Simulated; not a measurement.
# V2Rb2Br6, PBE: a self-consistent calculation at fixed positions

Program: an electronic-structure code (development build), plane waves with its own PAW datasets. The cell is strained, with displaced atoms. It was generated, and needn't be a real material.

## Input

Lengths are in Å, energies in eV and positions fractional. Keys for the starting density, mixing and convergence are left out.

```yaml
crystal:
  lattice:
    - [7.248421, -0.023951, -0.042953]
    - [-3.644952, 6.29919, -0.036726]
    - [-0.036412, -0.056973, 6.349864]
  atoms:
    - { symbol: V, position: [0.988976, 0.977691, 0.999213] }
    - { symbol: V, position: [0.056913, 0.099526, 0.49995] }
    - { symbol: Rb, position: [0.288089, 0.603395, 0.800843] }
    - { symbol: Rb, position: [0.644406, 0.34721, 0.201514] }
    - { symbol: Br, position: [0.183893, 0.385404, 0.199068] }
    - { symbol: Br, position: [0.847444, 0.183464, 0.771993] }
    - { symbol: Br, position: [0.678372, 0.808163, 0.273634] }
    - { symbol: Br, position: [0.799176, 0.634, 0.73982] }
    - { symbol: Br, position: [0.084921, 0.759088, 0.265054] }
    - { symbol: Br, position: [0.314779, 0.153183, 0.717675] }
kpoints:
  mp_grid: { grid: [3, 3, 3], shift: [0.0, 0.0, 0.0] }
magnetization:
  spin_polarized: false
scf:
  occupations: { method: fermi_dirac }
  lower_state_search: "off"
hamiltonian:
  pseudopotentials: { kind: paw }
  xc: pbe
basis:
  ecutwfc: 420
```

## Result

- Free energy: -29065.8496 eV per cell, -2906.5850 eV per atom (its zero depends on the PAW datasets)
- Energy extrapolated to zero smearing: -29065.5993 eV per cell
- Valence electrons: 86
- k-points at the start of the run: 14
- Spin: not polarised

Electrons near each atom are the smooth valence density's integral over a sphere (radii in Å: V 1.40, Rb 1.40, Br 1.40). The spheres may overlap, only waves up to 11 Å⁻¹ are summed, and the values aren't ionic charges.

| Atom | Electrons |
|---|---|
| V 1 | 11.83 |
| V 2 | 12.11 |
| Rb 3 | 7.49 |
| Rb 4 | 7.47 |
| Br 5 | 6.13 |
| Br 6 | 6.14 |
| Br 7 | 6.11 |
| Br 8 | 6.08 |
| Br 9 | 6.11 |
| Br 10 | 6.29 |

Long-wave Fourier components of the smooth valence density, as its integral over the cell times exp(-iG·r), in electrons:

| h k l | d, Å | Re | Im |
|---|---|---|---|
| 0 0 1 | 6.349 | 4.15 | 0.16 |
| 1 -1 0 | 6.298 | 23.6 | 1.58 |
| 0 1 0 | 6.286 | 10.6 | -4.84 |
| 1 0 0 | 6.261 | 23.6 | -2.55 |
| 0 1 -1 | 4.508 | -4.75 | 3.50 |
| 1 0 -1 | 4.501 | -3.42 | 2.51 |
| 1 -1 -1 | 4.473 | 1.54 | -0.04 |
| 1 -1 1 | 4.469 | -5.07 | -1.01 |
| 0 1 1 | 4.427 | 0.27 | 6.52 |
| 1 0 1 | 4.416 | 3.91 | 4.03 |
| 1 -2 0 | 3.639 | 17.2 | 2.75 |
| 2 -1 0 | 3.624 | 21.5 | 1.90 |
| 1 1 0 | 3.618 | 14.6 | -1.04 |
| 0 0 2 | 3.174 | -7.88 | -1.05 |

This state isn't known to be the ground state.
